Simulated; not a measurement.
# Si4CaBaO8, a composed functional: a self-consistent calculation at fixed positions

Program: an electronic-structure code (development build), plane waves with its own PAW datasets. The cell is a known structure type with other elements put in, at an estimated volume. It was generated, and needn't be a real material.

## Input

Lengths are in Å, energies in eV and positions fractional. Keys for the starting density, mixing and convergence are left out.

```yaml
crystal:
  lattice:
    - [0.0, 0.0, 5.028571]
    - [4.020859, -4.486058, 2.514285]
    - [4.020859, 4.486058, -2.514285]
  atoms:
    - { symbol: Si, position: [0.6284, 0.1244, 0.4588] }
    - { symbol: Si, position: [0.294, 0.8756, 0.5412] }
    - { symbol: Si, position: [0.6284, 0.5412, 0.8756] }
    - { symbol: Si, position: [0.294, 0.4588, 0.1244] }
    - { symbol: Ca, position: [0.9339, 0.5, 0.5] }
    - { symbol: Ba, position: [0.0, 0.0, 0.0] }
    - { symbol: O, position: [0.2746, 0.1245, 0.4633] }
    - { symbol: O, position: [0.9358, 0.8755, 0.5367] }
    - { symbol: O, position: [0.2746, 0.5367, 0.8755] }
    - { symbol: O, position: [0.9358, 0.4633, 0.1245] }
    - { symbol: O, position: [0.4086, 0.6704, 0.3296] }
    - { symbol: O, position: [0.7494, 0.3296, 0.6704] }
    - { symbol: O, position: [0.581, 0.1872, 0.1872] }
    - { symbol: O, position: [0.581, 0.8128, 0.8128] }
kpoints:
  mp_grid: { grid: [4, 3, 3], shift: [0.0, 0.5, 0.5] }
magnetization:
  spin_polarized: false
scf:
  occupations: { method: fermi_dirac }
  lower_state_search: "off"
hamiltonian:
  pseudopotentials: { kind: paw }
  xc: { exchange: { slater: 0.73, b88: 0.27 }, correlation: pbesol }
basis:
  ecutwfc: 420
```

## Result

- Free energy: -14448.6001 eV per cell, -1032.0429 eV per atom (its zero depends on the PAW datasets)
- Energy extrapolated to zero smearing: -14448.4981 eV per cell
- Valence electrons: 84
- k-points at the start of the run: 14
- Spin: not polarised

Electrons near each atom are the smooth valence density's integral over a sphere (radii in Å: Si 1.40, Ca 1.40, Ba 1.40, O 0.95). The spheres may overlap, only waves up to 11 Å⁻¹ are summed, and the values aren't ionic charges.

| Atom | Electrons |
|---|---|
| Si 1 | 5.06 |
| Si 2 | 5.06 |
| Si 3 | 5.06 |
| Si 4 | 5.06 |
| Ca 5 | 8.62 |
| Ba 6 | 7.42 |
| O 7 | 5.76 |
| O 8 | 5.76 |
| O 9 | 5.76 |
| O 10 | 5.76 |
| O 11 | 5.77 |
| O 12 | 5.77 |
| O 13 | 5.71 |
| O 14 | 5.71 |

Long-wave Fourier components of the smooth valence density, as its integral over the cell times exp(-iG·r), in electrons:

| h k l | d, Å | Re | Im |
|---|---|---|---|
| 0 0 1 | 5.988 | -6.40 | 0.00 |
| 0 1 0 | 5.988 | -6.40 | 0.00 |
| 0 1 -1 | 4.486 | 2.81 | 0.00 |
| 1 1 -1 | 4.387 | 2.95 | 3.18 |
| 1 0 0 | 4.387 | 2.95 | 3.18 |
| 1 0 -1 | 4.264 | 2.11 | -1.93 |
| 1 1 0 | 4.264 | 2.11 | -1.93 |
| 0 1 1 | 4.021 | -8.22 | 0.00 |
| 1 0 1 | 3.091 | -7.38 | 0.03 |
| 1 1 -2 | 3.091 | -7.38 | 0.03 |
| 1 2 -1 | 3.091 | -7.38 | 0.03 |
| 1 -1 0 | 3.091 | -7.38 | 0.03 |
| 0 0 2 | 2.994 | 7.55 | 0.00 |
| 0 2 0 | 2.994 | 7.55 | 0.00 |

This state isn't known to be the ground state.
